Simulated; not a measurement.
# Te2Cu3O6Br2Os, PBE: a self-consistent calculation at fixed positions

Program: an electronic-structure code (development build), plane waves with its own PAW datasets. The cell is a crystal's, with a point defect. It was generated, and needn't be a real material.

## Input

Lengths are in Å, energies in eV and positions fractional. Keys for the starting density, mixing and convergence are left out.

```yaml
crystal:
  lattice:
    - [-8.552522, 0.103133, -0.026185]
    - [-1.398744, -3.166884, 4.59336]
    - [-1.477706, 3.180582, 4.578301]
  atoms:
    - { symbol: Te, position: [0.776633, 0.664392, 0.643274] }
    - { symbol: Te, position: [0.244222, 0.300986, 0.338102] }
    - { symbol: Cu, position: [0.65162, 0.081547, 0.070621] }
    - { symbol: Cu, position: [0.37118, 0.926527, 0.894467] }
    - { symbol: O, position: [0.624583, 0.368462, 0.787131] }
    - { symbol: O, position: [0.344668, 0.224637, 0.614364] }
    - { symbol: O, position: [0.379914, 0.617442, 0.213251] }
    - { symbol: O, position: [0.628923, 0.790882, 0.373184] }
    - { symbol: Cu, position: [0.4851, 0.46807, 0.522456] }
    - { symbol: O, position: [0.348552, 0.160602, 0.154189] }
    - { symbol: O, position: [0.640371, 0.877374, 0.847668] }
    - { symbol: Br, position: [0.863859, 0.194454, 0.223108] }
    - { symbol: Br, position: [0.121682, 0.801573, 0.784906] }
    - { symbol: Os, position: [0.895697, 0.651073, 0.206413] }
kpoints:
  mp_grid: { grid: [3, 4, 4], shift: [0.0, 0.5, 0.0] }
magnetization:
  spin_polarized: false
scf:
  occupations: { method: fermi_dirac }
  lower_state_search: "off"
hamiltonian:
  pseudopotentials: { kind: paw }
  xc: pbe
basis:
  ecutwfc: 420
```

## Result

- Free energy: -54176.4759 eV per cell, -3869.7483 eV per atom (its zero depends on the PAW datasets)
- Energy extrapolated to zero smearing: -54176.3109 eV per cell
- Valence electrons: 155
- k-points at the start of the run: 24
- Spin: not polarised

Electrons near each atom are the smooth valence density's integral over a sphere (radii in Å: Te 1.40, Cu 1.40, O 0.95, Br 1.40, Os 1.40). The spheres may overlap, only waves up to 11 Å⁻¹ are summed, and the values aren't ionic charges.

| Atom | Electrons |
|---|---|
| Te 1 | 14.25 |
| Te 2 | 15.62 |
| Cu 3 | 19.01 |
| Cu 4 | 18.64 |
| O 5 | 5.62 |
| O 6 | 5.82 |
| O 7 | 5.58 |
| O 8 | 5.61 |
| Cu 9 | 18.72 |
| O 10 | 6.06 |
| O 11 | 5.58 |
| Br 12 | 6.08 |
| Br 13 | 6.05 |
| Os 14 | 14.59 |

Long-wave Fourier components of the smooth valence density, as its integral over the cell times exp(-iG·r), in electrons:

| h k l | d, Å | Re | Im |
|---|---|---|---|
| 1 0 0 | 8.166 | -40.6 | 8.39 |
| 0 1 0 | 5.231 | -0.04 | 4.05 |
| 0 0 1 | 5.209 | 3.68 | -8.16 |
| 1 0 1 | 4.823 | -0.45 | -7.12 |
| 1 1 0 | 4.736 | -26.4 | 9.55 |
| 1 1 1 | 4.630 | 12.2 | 12.6 |
| 0 1 1 | 4.590 | 29.1 | 10.7 |
| 1 -1 0 | 4.135 | 11.1 | -14.3 |
| 2 0 0 | 4.083 | -14.3 | 17.5 |
| 1 0 -1 | 4.059 | 0.92 | 17.5 |
| 2 1 1 | 3.632 | -9.69 | 13.0 |
| 1 -1 -1 | 3.575 | -70.9 | 6.81 |
| 2 0 1 | 3.555 | 0.41 | -1.05 |
| 2 1 0 | 3.479 | -24.5 | -4.97 |

This state isn't known to be the ground state.
